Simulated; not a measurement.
# W4Mg4SrYNi2O5, PBE: a self-consistent calculation at fixed positions

Program: an electronic-structure code (development build), plane waves with its own PAW datasets. The cell is a stack of two films. It was generated, and needn't be a real material.

## Input

Lengths are in Å, energies in eV and positions fractional. Keys for the starting density, mixing and convergence are left out.

```yaml
crystal:
  lattice:
    - [4.291708, -7.9e-05, 0.000886]
    - [0.014147, 7.979132, -0.000243]
    - [0.002334, -0.000348, 11.299577]
  atoms:
    - { symbol: W, position: [0.259145, 0.870448, 0.285244] }
    - { symbol: W, position: [0.247323, 0.305993, 0.64025] }
    - { symbol: W, position: [0.265006, 0.470733, 0.250617] }
    - { symbol: W, position: [0.243117, 0.854604, 0.563187] }
    - { symbol: Mg, position: [0.711302, 0.130432, 0.127479] }
    - { symbol: Mg, position: [0.71324, 0.570418, 0.470849] }
    - { symbol: Mg, position: [0.704983, 0.72478, 0.056518] }
    - { symbol: Mg, position: [0.661028, 0.172752, 0.392986] }
    - { symbol: Sr, position: [0.592438, 0.147272, 0.896834] }
    - { symbol: "Y", position: [0.618967, 0.568018, 0.720074] }
    - { symbol: Ni, position: [0.141033, 0.85166, 0.798772] }
    - { symbol: Ni, position: [0.204728, 0.488231, 0.954382] }
    - { symbol: O, position: [0.173321, 0.017632, 0.739921] }
    - { symbol: O, position: [0.698861, 0.823964, 0.828505] }
    - { symbol: O, position: [0.138216, 0.907767, 0.975521] }
    - { symbol: O, position: [0.699299, 0.488571, 0.947471] }
    - { symbol: O, position: [0.188899, 0.382225, 0.801795] }
kpoints:
  mp_grid: { grid: [4, 3, 2], shift: [0.0, 0.0, 0.0] }
magnetization:
  spin_polarized: false
scf:
  occupations: { method: fermi_dirac }
  lower_state_search: "off"
hamiltonian:
  pseudopotentials: { kind: paw }
  xc: pbe
basis:
  ecutwfc: 420
```

## Result

- Free energy: -71121.6756 eV per cell, -4183.6280 eV per atom (its zero depends on the PAW datasets)
- Energy extrapolated to zero smearing: -71121.3505 eV per cell
- Valence electrons: 183
- k-points at the start of the run: 14
- Spin: not polarised

Electrons near each atom are the smooth valence density's integral over a sphere (radii in Å: W 1.40, Mg 1.40, Sr 1.40, Y 1.40, Ni 1.38, O 0.95). The spheres may overlap, only waves up to 11 Å⁻¹ are summed, and the values aren't ionic charges.

| Atom | Electrons |
|---|---|
| W 1 | 11.77 |
| W 2 | 12.17 |
| W 3 | 11.73 |
| W 4 | 11.81 |
| Mg 5 | 8.74 |
| Mg 6 | 8.76 |
| Mg 7 | 8.65 |
| Mg 8 | 8.67 |
| Sr 9 | 8.02 |
| Y 10 | 8.87 |
| Ni 11 | 19.15 |
| Ni 12 | 17.42 |
| O 13 | 5.88 |
| O 14 | 5.52 |
| O 15 | 5.43 |
| O 16 | 5.52 |
| O 17 | 5.66 |

Long-wave Fourier components of the smooth valence density, as its integral over the cell times exp(-iG·r), in electrons:

| h k l | d, Å | Re | Im |
|---|---|---|---|
| 0 0 1 | 11.300 | 18.4 | 27.9 |
| 0 1 0 | 7.979 | -6.94 | 16.3 |
| 0 1 -1 | 6.518 | 0.47 | 2.81 |
| 0 1 1 | 6.518 | -14.4 | 4.44 |
| 0 0 2 | 5.650 | -7.99 | 17.8 |
| 0 1 -2 | 4.611 | -10.5 | -0.45 |
| 0 1 2 | 4.611 | -19.9 | -2.81 |
| 1 0 0 | 4.292 | -3.73 | -30.8 |
| 1 0 1 | 4.013 | 24.9 | 14.2 |
| 1 0 -1 | 4.011 | -11.6 | -9.14 |
| 0 2 0 | 3.990 | 14.2 | 24.2 |
| 1 1 0 | 3.782 | 14.7 | 9.02 |
| 1 -1 0 | 3.777 | -0.93 | -11.2 |
| 0 0 3 | 3.767 | 3.65 | 6.33 |

This state isn't known to be the ground state.
